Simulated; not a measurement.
# Mn4Hg4, r2SCAN +U with spin-orbit coupling: a self-consistent calculation at fixed positions

Program: an electronic-structure code (development build), plane waves with its own PAW datasets. The cell is a known structure type with other elements put in, at an estimated volume. It was generated, and needn't be a real material.

## Input

Lengths are in Å, energies in eV and positions fractional. Keys for the starting density, mixing and convergence are left out.

```yaml
crystal:
  lattice:
    - [4.347584, 0.0, 0.0]
    - [0.0, 4.347584, 0.0]
    - [0.0, 0.0, 6.469864]
  atoms:
    - { symbol: Mn, position: [0.0, 0.5, 0.25], spin: 4.5, spin_axis: [0.0, 0.0, 1.0] }
    - { symbol: Mn, position: [0.0, 0.5, 0.75], spin: -4.5, spin_axis: [0.0, 0.0, 1.0] }
    - { symbol: Mn, position: [0.5, 0.0, 0.25], spin: 4.5, spin_axis: [0.0, 0.0, 1.0] }
    - { symbol: Mn, position: [0.5, 0.0, 0.75], spin: -4.5, spin_axis: [0.0, 0.0, 1.0] }
    - { symbol: Hg, position: [0.0, 0.0, 0.0] }
    - { symbol: Hg, position: [0.0, 0.0, 0.5] }
    - { symbol: Hg, position: [0.5, 0.5, 0.0] }
    - { symbol: Hg, position: [0.5, 0.5, 0.5] }
kpoints:
  mp_grid: { grid: [4, 4, 3], shift: [0.0, 0.0, 0.0] }
magnetization:
  noncollinear: true
  spin_orbit: true
scf:
  occupations: { method: fermi_dirac, width: 0.0469 }
hamiltonian:
  pseudopotentials: { kind: paw_fr }
  xc: r2scan
  hubbard:
    projectors: all-electron-ortho-atomic
    sites: [{ species: Mn, l: d, u_eff: 2.1 }]
basis:
  ecutwfc: 500
```

## Result

- Free energy: -70818.8867 eV per cell, -8852.3608 eV per atom (its zero depends on the PAW datasets)
- Energy extrapolated to zero smearing: -70818.8769 eV per cell
- Valence electrons: 140
- k-points at the start of the run: 12
- Spin: spinor wavefunctions
- Total spin moment of the cell: about (0.0, 0.0, 0.0) μB

Electrons near each atom are the smooth valence density's integral over a sphere (radii in Å: Mn 1.40, Hg 1.40). The spheres may overlap, only waves up to 11 Å⁻¹ are summed, and the values aren't ionic charges. The spin moments are the program's own, under a smooth weight round each atom that overlaps its neighbours', so an atom can show some of a neighbour's spin and they needn't add up to the total.

| Atom | Electrons | Spin moment (x, y, z), μB |
|---|---|---|
| Mn 1 | 14.35 | 0.00, 0.00, 3.88 |
| Mn 2 | 14.35 | 0.00, 0.00, -3.88 |
| Mn 3 | 14.35 | 0.00, 0.00, 3.88 |
| Mn 4 | 14.35 | 0.00, 0.00, -3.88 |
| Hg 5 | 19.01 | 0.00, 0.00, 0.00 |
| Hg 6 | 19.01 | 0.00, 0.00, 0.00 |
| Hg 7 | 19.01 | 0.00, 0.00, 0.00 |
| Hg 8 | 19.01 | 0.00, 0.00, 0.00 |

Eigenvalues of the Hubbard occupation matrices (spin and orbital together):

- Mn 1 3d: 0.05 0.07 0.16 0.20 0.21 0.98 0.98 0.98 0.99 0.99
- Mn 2 3d: 0.05 0.07 0.16 0.20 0.21 0.98 0.98 0.98 0.99 0.99
- Mn 3 3d: 0.05 0.07 0.16 0.20 0.21 0.98 0.98 0.98 0.99 0.99
- Mn 4 3d: 0.05 0.07 0.16 0.20 0.21 0.98 0.98 0.98 0.99 0.99

Long-wave Fourier components of the smooth valence density, as its integral over the cell times exp(-iG·r), in electrons:

| h k l | d, Å | Re | Im |
|---|---|---|---|
| 0 0 2 | 3.235 | 9.85 | 0.00 |
| 1 1 0 | 3.074 | 9.00 | 0.00 |
| 1 -1 0 | 3.074 | 9.00 | 0.00 |
| 1 1 2 | 2.228 | 69.4 | 0.00 |
| 1 1 -2 | 2.228 | 69.4 | 0.00 |
| 1 -1 2 | 2.228 | 69.4 | 0.00 |
| 1 -1 -2 | 2.228 | 69.4 | 0.00 |
| 0 2 0 | 2.174 | 67.5 | 0.00 |
| 2 0 0 | 2.174 | 67.5 | 0.00 |
| 0 2 2 | 1.804 | -1.49 | 0.00 |
| 0 2 -2 | 1.804 | -1.49 | 0.00 |
| 2 0 2 | 1.804 | -1.49 | 0.00 |
| 2 0 -2 | 1.804 | -1.49 | 0.00 |

This state isn't known to be the ground state.
